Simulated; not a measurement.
# K2Se4Nb2, PBE: a self-consistent calculation at fixed positions

Program: an electronic-structure code (development build), plane waves with its own PAW datasets. The cell is disordered. It was generated, and needn't be a real material.

## Input

Lengths are in Å, energies in eV and positions fractional. Keys for the starting density, mixing and convergence are left out.

```yaml
crystal:
  lattice:
    - [6.208339, 0.599608, -0.395274]
    - [1.387811, 5.773132, 0.467536]
    - [0.551992, 0.162818, 5.735045]
  atoms:
    - { symbol: K, position: [0.698218, 0.914049, 0.523804] }
    - { symbol: K, position: [0.018677, 0.673259, 0.04396] }
    - { symbol: Se, position: [0.198374, 0.265708, 0.750804] }
    - { symbol: Se, position: [0.20359, 0.188215, 0.33101] }
    - { symbol: Se, position: [0.266154, 0.667398, 0.580904] }
    - { symbol: Se, position: [0.49957, 0.418483, 0.282938] }
    - { symbol: Nb, position: [0.76837, 0.262893, 0.899857] }
    - { symbol: Nb, position: [0.459848, 0.865202, 0.038493] }
kpoints:
  mp_grid: { grid: [3, 3, 3], shift: [0.0, 0.5, 0.0] }
magnetization:
  spin_polarized: false
scf:
  occupations: { method: fermi_dirac }
  lower_state_search: "off"
hamiltonian:
  pseudopotentials: { kind: paw }
  xc: pbe
basis:
  ecutwfc: 420
```

## Result

- Free energy: -34051.9456 eV per cell, -4256.4932 eV per atom (its zero depends on the PAW datasets)
- Energy extrapolated to zero smearing: -34051.7788 eV per cell
- Valence electrons: 108
- k-points at the start of the run: 14
- Spin: not polarised

Electrons near each atom are the smooth valence density's integral over a sphere (radii in Å: K 1.40, Se 1.40, Nb 1.40). The spheres may overlap, only waves up to 11 Å⁻¹ are summed, and the values aren't ionic charges.

| Atom | Electrons |
|---|---|
| K 1 | 7.92 |
| K 2 | 7.98 |
| Se 3 | 15.04 |
| Se 4 | 15.01 |
| Se 5 | 14.96 |
| Se 6 | 15.06 |
| Nb 7 | 10.98 |
| Nb 8 | 11.03 |

Long-wave Fourier components of the smooth valence density, as its integral over the cell times exp(-iG·r), in electrons:

| h k l | d, Å | Re | Im |
|---|---|---|---|
| 1 0 0 | 5.922 | -11.2 | -27.3 |
| 0 0 1 | 5.716 | -3.38 | -2.46 |
| 0 1 0 | 5.601 | -6.30 | -14.1 |
| 1 1 0 | 4.925 | -2.10 | 0.88 |
| 0 1 1 | 4.272 | 1.04 | 0.89 |
| 1 0 -1 | 4.126 | 1.66 | 2.02 |
| 1 0 1 | 4.100 | 3.31 | 28.9 |
| 1 1 1 | 3.937 | -2.56 | -12.1 |
| 0 1 -1 | 3.775 | 3.91 | -3.36 |
| 1 1 -1 | 3.554 | -1.80 | -5.23 |
| 1 -1 0 | 3.545 | 6.92 | 10.4 |
| 1 -1 -1 | 3.130 | 0.48 | 6.04 |
| 2 1 0 | 3.049 | -20.6 | 13.0 |
| 2 0 0 | 2.961 | -17.2 | -9.85 |

This state isn't known to be the ground state.
